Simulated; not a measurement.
# Rh3Cr2As3, RPBE: a self-consistent calculation at fixed positions

Program: an electronic-structure code (development build), plane waves with its own PAW datasets. The cell is a crystal's, with a point defect. It was generated, and needn't be a real material.

## Input

Lengths are in Å, energies in eV and positions fractional. Keys for the starting density, mixing and convergence are left out.

```yaml
crystal:
  lattice:
    - [6.379183, 0.044467, 0.073453]
    - [-3.151083, 5.327497, -0.029648]
    - [0.042778, 0.00476, 3.545922]
  atoms:
    - { symbol: Rh, position: [0.268111, 0.999592, 0.000137] }
    - { symbol: Rh, position: [0.722002, 0.707821, 0.942161] }
    - { symbol: Rh, position: [0.992198, 0.276181, 0.001934] }
    - { symbol: Cr, position: [0.454737, 0.440802, 0.464146] }
    - { symbol: Cr, position: [0.991825, 0.619538, 0.51542] }
    - { symbol: As, position: [0.988616, 0.990126, 0.52054] }
    - { symbol: As, position: [0.334384, 0.640593, 0.982191] }
    - { symbol: As, position: [0.654067, 0.347711, 0.978503] }
kpoints:
  mp_grid: { grid: [3, 4, 5], shift: [0.0, 0.5, 0.0] }
magnetization:
  spin_polarized: false
scf:
  occupations: { method: fermi_dirac, width: 0.1281 }
  lower_state_search: "off"
hamiltonian:
  pseudopotentials: { kind: paw }
  xc: rpbe
basis:
  ecutwfc: 420
```

## Result

- Free energy: -40579.5504 eV per cell, -5072.4438 eV per atom (its zero depends on the PAW datasets)
- Energy extrapolated to zero smearing: -40579.2964 eV per cell
- Valence electrons: 124
- k-points at the start of the run: 30
- Spin: not polarised

Electrons near each atom are the smooth valence density's integral over a sphere (radii in Å: Rh 1.40, Cr 1.40, As 1.40). The spheres may overlap, only waves up to 11 Å⁻¹ are summed, and the values aren't ionic charges.

| Atom | Electrons |
|---|---|
| Rh 1 | 16.52 |
| Rh 2 | 17.27 |
| Rh 3 | 16.63 |
| Cr 4 | 13.78 |
| Cr 5 | 13.58 |
| As 6 | 14.77 |
| As 7 | 14.76 |
| As 8 | 15.23 |

Long-wave Fourier components of the smooth valence density, as its integral over the cell times exp(-iG·r), in electrons:

| h k l | d, Å | Re | Im |
|---|---|---|---|
| 1 0 0 | 5.512 | 9.86 | -1.77 |
| 1 -1 0 | 5.444 | 17.4 | -11.2 |
| 0 1 0 | 5.349 | -14.6 | 3.81 |
| 0 0 1 | 3.545 | 26.0 | 7.01 |
| 2 -1 0 | 3.189 | -0.05 | 17.0 |
| 1 1 0 | 3.131 | 18.4 | -11.9 |
| 1 -2 0 | 3.094 | 5.82 | -12.8 |
| 1 0 1 | 3.011 | -18.1 | 2.76 |
| 1 -1 1 | 2.997 | -11.8 | 7.93 |
| 0 1 1 | 2.958 | -5.42 | -4.87 |
| 1 0 -1 | 2.953 | -8.70 | -1.50 |
| 0 1 -1 | 2.952 | 4.57 | -5.05 |
| 1 -1 -1 | 2.946 | -14.0 | 4.80 |
| 2 0 0 | 2.756 | 8.57 | 6.09 |

This state isn't known to be the ground state.
